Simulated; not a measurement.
# ZrGaNi2, r2SCAN: a self-consistent calculation at fixed positions

Program: an electronic-structure code (development build), plane waves with its own PAW datasets. The cell matches entry 1522464 of the Crystallography Open Database, at 1.014 times its volume per atom.

## Input

Lengths are in Å, energies in eV and positions fractional. Keys for the starting density, mixing and convergence are left out.

```yaml
crystal:
  lattice:
    - [0.0, 3.066096, 3.066096]
    - [3.066096, 0.0, 3.066096]
    - [3.066096, 3.066096, 0.0]
  atoms:
    - { symbol: Zr, position: [0.5, 0.5, 0.5] }
    - { symbol: Ga, position: [0.0, 0.0, 0.0] }
    - { symbol: Ni, position: [0.25, 0.25, 0.25] }
    - { symbol: Ni, position: [0.75, 0.75, 0.75] }
kpoints:
  mp_grid: { grid: [5, 5, 5], shift: [0.0, 0.0, 0.0] }
magnetization:
  spin_polarized: false
scf:
  occupations: { method: fermi_dirac }
  lower_state_search: "off"
hamiltonian:
  pseudopotentials: { kind: paw }
  xc: r2scan
basis:
  ecutwfc: 500
```

## Result

- Free energy: -19678.0519 eV per cell, -4919.5130 eV per atom (its zero depends on the PAW datasets)
- Energy extrapolated to zero smearing: -19677.9980 eV per cell
- Valence electrons: 61
- k-points at the start of the run: 10
- Spin: not polarised

Electrons near each atom are the smooth valence density's integral over a sphere (radii in Å: Zr 1.40, Ga 1.40, Ni 1.38). The spheres may overlap, only waves up to 11 Å⁻¹ are summed, and the values aren't ionic charges.

| Atom | Electrons |
|---|---|
| Zr 1 | 10.14 |
| Ga 2 | 12.29 |
| Ni 3 | 17.77 |
| Ni 4 | 17.77 |

Long-wave Fourier components of the smooth valence density, as its integral over the cell times exp(-iG·r), in electrons:

| h k l | d, Å | Re | Im |
|---|---|---|---|
| 0 0 1 | 3.540 | 2.88 | 0.00 |
| 0 1 0 | 3.540 | 2.88 | 0.00 |
| 1 0 0 | 3.540 | 2.88 | 0.00 |
| 1 1 1 | 3.540 | 2.88 | 0.00 |
| 0 1 1 | 3.066 | -12.4 | 0.00 |
| 1 0 1 | 3.066 | -12.4 | 0.00 |
| 1 1 0 | 3.066 | -12.4 | 0.00 |
| 0 1 -1 | 2.168 | 33.3 | 0.00 |
| 1 0 -1 | 2.168 | 33.3 | 0.00 |
| 1 1 2 | 2.168 | 33.3 | 0.00 |
| 1 2 1 | 2.168 | 33.3 | 0.00 |
| 1 -1 0 | 2.168 | 33.3 | 0.00 |
| 2 1 1 | 2.168 | 33.3 | 0.00 |
| 1 1 -1 | 1.849 | 3.85 | 0.00 |

This state isn't known to be the ground state.
